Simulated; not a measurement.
# TiLi15F16, PBE +U: a self-consistent calculation at fixed positions

Program: an electronic-structure code (development build), plane waves with its own PAW datasets. The cell is a crystal's, with a point defect. It was generated, and needn't be a real material.

## Input

Lengths are in Å, energies in eV and positions fractional. Keys for the starting density, mixing and convergence are left out.

```yaml
crystal:
  lattice:
    - [-4.06691916, 4.06691916, 4.06691916]
    - [4.06691916, -4.06691916, 4.06691916]
    - [4.06691916, 4.06691916, -4.06691916]
  atoms:
    - { symbol: Ti, position: [0.0, 0.0, 0.0], spin: 2.0 }
    - { symbol: Li, position: [0.0, 0.25, 0.75] }
    - { symbol: Li, position: [0.0, 0.5, 0.5] }
    - { symbol: Li, position: [0.0, 0.75, 0.25] }
    - { symbol: Li, position: [0.25, 0.0, 0.75] }
    - { symbol: Li, position: [0.25, 0.25, 0.5] }
    - { symbol: Li, position: [0.25, 0.5, 0.25] }
    - { symbol: Li, position: [0.25, 0.75, 0.0] }
    - { symbol: Li, position: [0.5, 0.0, 0.5] }
    - { symbol: Li, position: [0.5, 0.25, 0.25] }
    - { symbol: Li, position: [0.5, 0.5, 0.0] }
    - { symbol: Li, position: [0.5, 0.75, 0.75] }
    - { symbol: Li, position: [0.75, 0.0, 0.25] }
    - { symbol: Li, position: [0.75, 0.25, 0.0] }
    - { symbol: Li, position: [0.75, 0.5, 0.75] }
    - { symbol: Li, position: [0.75, 0.75, 0.5] }
    - { symbol: F, position: [0.5, 0.5, 0.5] }
    - { symbol: F, position: [0.5, 0.75, 0.25] }
    - { symbol: F, position: [0.5, 0.0, 0.0] }
    - { symbol: F, position: [0.5, 0.25, 0.75] }
    - { symbol: F, position: [0.75, 0.5, 0.25] }
    - { symbol: F, position: [0.75, 0.75, 0.0] }
    - { symbol: F, position: [0.75, 0.0, 0.75] }
    - { symbol: F, position: [0.75, 0.25, 0.5] }
    - { symbol: F, position: [0.0, 0.5, 0.0] }
    - { symbol: F, position: [0.0, 0.75, 0.75] }
    - { symbol: F, position: [0.0, 0.0, 0.5] }
    - { symbol: F, position: [0.0, 0.25, 0.25] }
    - { symbol: F, position: [0.25, 0.5, 0.75] }
    - { symbol: F, position: [0.25, 0.75, 0.5] }
    - { symbol: F, position: [0.25, 0.0, 0.25] }
    - { symbol: F, position: [0.25, 0.25, 0.0] }
kpoints:
  mp_grid: { grid: [3, 3, 3], shift: [0.5, 0.5, 0.5] }
magnetization:
  spin_polarized: true
scf:
  occupations: { method: gaussian, width: 0.0249 }
hamiltonian:
  pseudopotentials: { kind: paw }
  xc: pbe
  hubbard:
    projectors: all-electron-ortho-atomic
    sites: [{ species: Ti, l: d, u_eff: 3.36 }]
basis:
  ecutwfc: 420
total_charge: 1
```

## Result

- Free energy: -18555.5559 eV per cell, -579.8611 eV per atom (its zero depends on the PAW datasets)
- Energy extrapolated to zero smearing: -18555.5559 eV per cell
- Valence electrons: 168
- k-points at the start of the run: 14 (the crystal's symmetry wasn't imposed)
- Spin: collinear
- Total spin moment of the cell: about 2.0 μB

Electrons near each atom are the smooth valence density's integral over a sphere (radii in Å: Ti 1.40, Li 1.40, F 0.96). The spheres may overlap, only waves up to 11 Å⁻¹ are summed, and the values aren't ionic charges. The spin moments are the program's own, from other spheres that don't overlap.

| Atom | Electrons | Spin moment, μB |
|---|---|---|
| Ti 1 | 11.55 | 1.32 |
| Li 2 | 3.49 | 0.00 |
| Li 3 | 3.45 | 0.00 |
| Li 4 | 3.49 | 0.00 |
| Li 5 | 3.49 | 0.00 |
| Li 6 | 3.49 | 0.00 |
| Li 7 | 3.48 | 0.00 |
| Li 8 | 3.48 | 0.00 |
| Li 9 | 3.45 | 0.00 |
| Li 10 | 3.48 | 0.00 |
| Li 11 | 3.45 | 0.00 |
| Li 12 | 3.48 | 0.00 |
| Li 13 | 3.49 | 0.00 |
| Li 14 | 3.48 | 0.00 |
| Li 15 | 3.48 | 0.00 |
| Li 16 | 3.49 | 0.00 |
| F 17 | 6.74 | 0.00 |
| F 18 | 6.74 | 0.00 |
| F 19 | 6.74 | 0.00 |
| F 20 | 6.74 | 0.00 |
| F 21 | 6.74 | 0.00 |
| F 22 | 6.78 | 0.01 |
| F 23 | 6.78 | 0.01 |
| F 24 | 6.74 | 0.00 |
| F 25 | 6.74 | 0.00 |
| F 26 | 6.78 | 0.01 |
| F 27 | 6.74 | 0.00 |
| F 28 | 6.78 | 0.01 |
| F 29 | 6.74 | 0.00 |
| F 30 | 6.74 | 0.00 |
| F 31 | 6.78 | 0.01 |
| F 32 | 6.78 | 0.01 |

Eigenvalues of the Hubbard occupation matrices (spin up; spin down):

- Ti 1 3d: 0.06 0.12 0.12 0.99 0.99; 0.05 0.05 0.05 0.12 0.12

Long-wave Fourier components of the smooth valence density, as its integral over the cell times exp(-iG·r), in electrons:

| h k l | d, Å | Re | Im |
|---|---|---|---|
| 0 0 1 | 5.752 | 7.56 | 0.00 |
| 0 1 0 | 5.752 | 7.53 | 0.00 |
| 0 1 -1 | 5.752 | 7.56 | 0.00 |
| 1 0 0 | 5.752 | 7.53 | 0.00 |
| 1 0 -1 | 5.752 | 7.56 | 0.00 |
| 1 -1 0 | 5.752 | 7.53 | 0.00 |
| 1 1 -1 | 4.067 | 6.64 | 0.00 |
| 1 -1 1 | 4.067 | 6.64 | 0.00 |
| 1 -1 -1 | 4.067 | 6.64 | 0.00 |
| 0 2 -1 | 3.321 | 6.07 | 0.00 |
| 1 1 0 | 3.321 | 6.01 | 0.00 |
| 1 1 -2 | 3.321 | 6.14 | 0.00 |
| 2 0 -1 | 3.321 | 6.07 | 0.00 |
| 0 1 1 | 3.321 | 6.07 | 0.00 |

This state isn't known to be the ground state.
